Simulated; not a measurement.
# Cs2GdHg2Se6, r2SCAN: a self-consistent calculation at fixed positions

Program: an electronic-structure code (development build), plane waves with its own PAW datasets. The cell is a crystal's, with a point defect. It was generated, and needn't be a real material.

## Input

Lengths are in Å, energies in eV and positions fractional. Keys for the starting density, mixing and convergence are left out.

```yaml
crystal:
  lattice:
    - [4.292812, 0.002546, 0.005888]
    - [2.14168, -7.982213, -0.000255]
    - [-0.015302, -0.004479, -11.225146]
  atoms:
    - { symbol: Cs, position: [0.720092, 0.564163, 0.740957] }
    - { symbol: Cs, position: [0.264093, 0.457442, 0.27117] }
    - { symbol: Gd, position: [0.957454, 0.028121, 0.506961] }
    - { symbol: Hg, position: [0.460148, 0.081771, 0.751419] }
    - { symbol: Hg, position: [0.444195, 0.94166, 0.254544] }
    - { symbol: Se, position: [0.411101, 0.219301, 0.933522] }
    - { symbol: Se, position: [0.591887, 0.808771, 0.470731] }
    - { symbol: Se, position: [0.666593, 0.726786, 0.011937] }
    - { symbol: Se, position: [0.441252, 0.25036, 0.517267] }
    - { symbol: Se, position: [0.094344, 0.875413, 0.705346] }
    - { symbol: Se, position: [0.01464, 0.094277, 0.216204] }
kpoints:
  mp_grid: { grid: [4, 3, 2], shift: [0.5, 0.0, 0.5] }
magnetization:
  spin_polarized: false
scf:
  occupations: { method: fermi_dirac }
  lower_state_search: standard
hamiltonian:
  pseudopotentials: { kind: paw }
  xc: r2scan
total_charge: -1
basis:
  ecutwfc: 500
```

## Result

- Free energy: -81231.9425 eV per cell, -7384.7220 eV per atom (its zero depends on the PAW datasets)
- Energy extrapolated to zero smearing: -81231.7339 eV per cell
- Valence electrons: 173
- k-points at the start of the run: 12
- Spin: not polarised

Electrons near each atom are the smooth valence density's integral over a sphere (radii in Å: Cs 1.40, Gd 1.40, Hg 1.40, Se 1.40). The spheres may overlap, only waves up to 11 Å⁻¹ are summed, and the values aren't ionic charges.

| Atom | Electrons |
|---|---|
| Cs 1 | 6.72 |
| Cs 2 | 6.70 |
| Gd 3 | 16.04 |
| Hg 4 | 18.70 |
| Hg 5 | 19.10 |
| Se 6 | 14.98 |
| Se 7 | 15.13 |
| Se 8 | 14.74 |
| Se 9 | 15.20 |
| Se 10 | 15.19 |
| Se 11 | 15.87 |

Long-wave Fourier components of the smooth valence density, as its integral over the cell times exp(-iG·r), in electrons:

| h k l | d, Å | Re | Im |
|---|---|---|---|
| 0 0 1 | 11.225 | -20.9 | 4.59 |
| 0 1 0 | 7.984 | 64.8 | -3.04 |
| 0 1 1 | 6.508 | -15.5 | -1.30 |
| 0 1 -1 | 6.503 | -23.4 | 2.28 |
| 0 0 2 | 5.613 | -5.62 | -2.00 |
| 0 1 2 | 4.593 | -12.9 | -5.86 |
| 0 1 -2 | 4.590 | -26.1 | 7.29 |
| 1 0 0 | 4.147 | -34.6 | -7.32 |
| 1 1 0 | 4.144 | -26.5 | -4.64 |
| 0 2 0 | 3.992 | -3.19 | -7.11 |
| 1 0 -1 | 3.893 | -6.31 | 7.19 |
| 1 1 -1 | 3.891 | 5.28 | -5.72 |
| 1 0 1 | 3.886 | -5.38 | -4.43 |
| 1 1 1 | 3.885 | -38.6 | -9.19 |

This state isn't known to be the ground state.
